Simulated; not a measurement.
# H4AuY2, PBE with spin-orbit coupling: a self-consistent calculation at fixed positions

Program: an electronic-structure code (development build), plane waves with its own PAW datasets. The cell is a known structure type with other elements put in, at an estimated volume. It was generated, and needn't be a real material.

## Input

Lengths are in Å, energies in eV and positions fractional. Keys for the starting density, mixing and convergence are left out.

```yaml
crystal:
  lattice:
    - [-2.828945, 2.828945, 3.650252]
    - [2.828945, -2.828945, 3.650252]
    - [2.828945, 2.828945, -3.650252]
  atoms:
    - { symbol: H, position: [0.214, 0.214, 0.428] }
    - { symbol: H, position: [0.214, 0.786, 0.0] }
    - { symbol: H, position: [0.786, 0.786, 0.572] }
    - { symbol: H, position: [0.786, 0.214, 0.0] }
    - { symbol: Au, position: [0.0, 0.0, 0.0] }
    - { symbol: "Y", position: [0.75, 0.25, 0.5] }
    - { symbol: "Y", position: [0.25, 0.75, 0.5] }
kpoints:
  mp_grid: { grid: [4, 4, 5], shift: [0.5, 0.5, 0.0] }
magnetization:
  noncollinear: true
  spin_orbit: true
scf:
  occupations: { method: fermi_dirac }
hamiltonian:
  pseudopotentials: { kind: paw_fr }
  xc: pbe
basis:
  ecutwfc: 420
```

## Result

- Free energy: -20949.6458 eV per cell, -2992.8065 eV per atom (its zero depends on the PAW datasets)
- Energy extrapolated to zero smearing: -20949.5854 eV per cell
- Valence electrons: 45
- k-points at the start of the run: 26
- Spin: spinor wavefunctions, with every site's spin moment under 0.01 μB

Electrons near each atom are the smooth valence density's integral over a sphere (radii in Å: H 0.66, Au 1.40, Y 1.40). The spheres may overlap, only waves up to 11 Å⁻¹ are summed, and the values aren't ionic charges.

| Atom | Electrons |
|---|---|
| H 1 | 0.65 |
| H 2 | 0.65 |
| H 3 | 0.65 |
| H 4 | 0.65 |
| Au 5 | 18.19 |
| Y 6 | 8.72 |
| Y 7 | 8.72 |

Long-wave Fourier components of the smooth valence density, as its integral over the cell times exp(-iG·r), in electrons:

| h k l | d, Å | Re | Im |
|---|---|---|---|
| 0 1 0 | 4.472 | 15.8 | 0.00 |
| 0 1 -1 | 4.472 | 15.8 | 0.00 |
| 1 0 0 | 4.472 | 15.8 | 0.00 |
| 1 0 -1 | 4.472 | 15.8 | 0.00 |
| 0 0 1 | 4.001 | 0.92 | 0.00 |
| 1 -1 0 | 4.001 | 0.92 | 0.00 |
| 1 1 -1 | 3.650 | 3.83 | 0.00 |
| 1 -1 1 | 2.829 | 18.6 | 0.00 |
| 1 -1 -1 | 2.829 | 18.6 | 0.00 |
| 0 2 -1 | 2.696 | 19.7 | 0.00 |
| 1 1 0 | 2.696 | 19.7 | 0.00 |
| 1 1 -2 | 2.696 | 19.7 | 0.00 |
| 2 0 -1 | 2.696 | 19.7 | 0.00 |
| 0 1 1 | 2.391 | 8.58 | 0.00 |

A later search on this cell and these settings reached a state 1.7 meV per atom lower, so the state above isn't the ground state.
